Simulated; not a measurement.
# Se8Cu4Ce3La, PBE: a self-consistent calculation at fixed positions

Program: an electronic-structure code (development build), plane waves with its own PAW datasets. The cell is a crystal's, with a point defect. It was generated, and needn't be a real material.

## Input

Lengths are in Å, energies in eV and positions fractional. Keys for the starting density, mixing and convergence are left out.

```yaml
crystal:
  lattice:
    - [6.865954, -0.001872, 0.002022]
    - [-0.002085, 7.641628, 0.000763]
    - [-0.933739, 0.000975, 7.212064]
  atoms:
    - { symbol: Se, position: [0.606444, 0.289705, 0.026419] }
    - { symbol: Se, position: [0.426325, 0.774142, 0.474647] }
    - { symbol: Se, position: [0.421061, 0.740913, 0.018433] }
    - { symbol: Se, position: [0.596993, 0.204592, 0.494098] }
    - { symbol: Se, position: [0.107941, 0.371904, 0.290157] }
    - { symbol: Se, position: [0.886431, 0.876995, 0.245089] }
    - { symbol: Se, position: [0.913497, 0.597713, 0.723822] }
    - { symbol: Se, position: [0.117953, 0.086364, 0.800361] }
    - { symbol: Cu, position: [0.103358, 0.653697, 0.0586] }
    - { symbol: Cu, position: [0.904473, 0.148493, 0.445595] }
    - { symbol: Cu, position: [0.920728, 0.317479, 0.952957] }
    - { symbol: Cu, position: [0.083706, 0.832978, 0.556174] }
    - { symbol: Ce, position: [0.302009, 0.051836, 0.20364] }
    - { symbol: La, position: [0.722695, 0.515728, 0.274408] }
    - { symbol: Ce, position: [0.711861, 0.965622, 0.793193] }
    - { symbol: Ce, position: [0.296215, 0.467023, 0.69166] }
kpoints:
  mp_grid: { grid: [3, 3, 3], shift: [0.0, 0.0, 0.5] }
magnetization:
  spin_polarized: false
scf:
  occupations: { method: fermi_dirac }
  lower_state_search: "off"
hamiltonian:
  pseudopotentials: { kind: paw }
  xc: pbe
basis:
  ecutwfc: 420
```

## Result

- Free energy: -96247.9544 eV per cell, -6015.4971 eV per atom (its zero depends on the PAW datasets)
- Energy extrapolated to zero smearing: -96247.4636 eV per cell
- Valence electrons: 251
- k-points at the start of the run: 14
- Spin: not polarised

Electrons near each atom are the smooth valence density's integral over a sphere (radii in Å: Se 1.40, Cu 1.40, Ce 1.40, La 1.40). The spheres may overlap, only waves up to 11 Å⁻¹ are summed, and the values aren't ionic charges.

| Atom | Electrons |
|---|---|
| Se 1 | 15.30 |
| Se 2 | 15.07 |
| Se 3 | 15.13 |
| Se 4 | 15.26 |
| Se 5 | 15.15 |
| Se 6 | 15.07 |
| Se 7 | 15.06 |
| Se 8 | 15.06 |
| Cu 9 | 18.39 |
| Cu 10 | 18.60 |
| Cu 11 | 18.50 |
| Cu 12 | 18.46 |
| Ce 13 | 9.30 |
| La 14 | 8.32 |
| Ce 15 | 9.25 |
| Ce 16 | 9.24 |

Long-wave Fourier components of the smooth valence density, as its integral over the cell times exp(-iG·r), in electrons:

| h k l | d, Å | Re | Im |
|---|---|---|---|
| 0 1 0 | 7.642 | 5.36 | -1.18 |
| 0 0 1 | 7.212 | -0.44 | -8.20 |
| 1 0 0 | 6.809 | 46.9 | 0.49 |
| 1 0 -1 | 5.302 | -2.65 | -8.53 |
| 0 1 1 | 5.246 | -29.1 | -2.39 |
| 0 1 -1 | 5.245 | -24.9 | -3.72 |
| 1 -1 0 | 5.085 | -33.6 | 5.24 |
| 1 1 0 | 5.082 | 30.3 | 0.93 |
| 1 0 1 | 4.662 | 1.21 | 2.71 |
| 1 -1 -1 | 4.357 | -24.2 | -2.40 |
| 1 1 -1 | 4.355 | -15.2 | -11.1 |
| 1 -1 1 | 3.980 | -7.86 | -0.21 |
| 1 1 1 | 3.979 | -9.28 | -11.0 |
| 0 2 0 | 3.821 | -42.7 | -0.52 |

This state isn't known to be the ground state.
